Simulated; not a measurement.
# Ge2BLi4, PBE: a self-consistent calculation at fixed positions

Program: an electronic-structure code (development build), plane waves with its own PAW datasets. The cell matches entry 2020535 of the Crystallography Open Database, at 1.007 times its volume per atom.

## Input

Lengths are in Å, energies in eV and positions fractional. Keys for the starting density, mixing and convergence are left out.

```yaml
crystal:
  lattice:
    - [4.471328, 0.0, 0.0]
    - [-2.235664, 3.87229, 0.0]
    - [-2.235664, 1.290763, 6.121668]
  atoms:
    - { symbol: Ge, position: [0.40695, 0.59305, 0.22085] }
    - { symbol: Ge, position: [0.26645, 0.73355, 0.79935] }
    - { symbol: B, position: [0.1244, 0.8756, 0.3732] }
    - { symbol: Li, position: [0.836, 0.164, 0.508] }
    - { symbol: Li, position: [0.7006, 0.2994, 0.1018] }
    - { symbol: Li, position: [0.9967, 0.0033, 0.9901] }
    - { symbol: Li, position: [0.541, 0.459, 0.623] }
kpoints:
  mp_grid: { grid: [5, 5, 3], shift: [0.0, 0.0, 0.5] }
magnetization:
  spin_polarized: false
scf:
  occupations: { method: fermi_dirac }
  lower_state_search: "off"
hamiltonian:
  pseudopotentials: { kind: paw }
  xc: pbe
basis:
  ecutwfc: 420
```

## Result

- Free energy: -9563.7414 eV per cell, -1366.2488 eV per atom (its zero depends on the PAW datasets)
- Energy extrapolated to zero smearing: -9563.6882 eV per cell
- Valence electrons: 43
- k-points at the start of the run: 24
- Spin: not polarised

Electrons near each atom are the smooth valence density's integral over a sphere (radii in Å: Ge 1.40, B 1.15, Li 1.40). The spheres may overlap, only waves up to 11 Å⁻¹ are summed, and the values aren't ionic charges.

| Atom | Electrons |
|---|---|
| Ge 1 | 12.85 |
| Ge 2 | 12.84 |
| B 3 | 2.22 |
| Li 4 | 2.66 |
| Li 5 | 2.76 |
| Li 6 | 2.78 |
| Li 7 | 2.74 |

Long-wave Fourier components of the smooth valence density, as its integral over the cell times exp(-iG·r), in electrons:

| h k l | d, Å | Re | Im |
|---|---|---|---|
| 0 0 1 | 6.122 | 4.64 | -1.55 |
| 0 1 0 | 3.789 | -8.38 | 13.8 |
| 1 0 0 | 3.789 | -8.38 | -13.8 |
| 1 -1 -1 | 3.789 | -8.38 | 13.8 |
| 0 1 1 | 3.568 | -4.98 | 9.89 |
| 1 0 -1 | 3.568 | -4.98 | -9.89 |
| 1 -1 0 | 3.568 | -4.99 | 9.90 |
| 0 0 2 | 3.061 | -12.9 | 0.01 |
| 0 1 -1 | 2.960 | 3.21 | -1.80 |
| 1 0 1 | 2.960 | 3.21 | 1.80 |
| 1 -1 -2 | 2.960 | 3.21 | -1.79 |
| 0 1 2 | 2.665 | 3.85 | -8.72 |
| 1 0 -2 | 2.665 | 3.85 | 8.72 |
| 1 -1 1 | 2.665 | 3.85 | -8.73 |

This state isn't known to be the ground state.
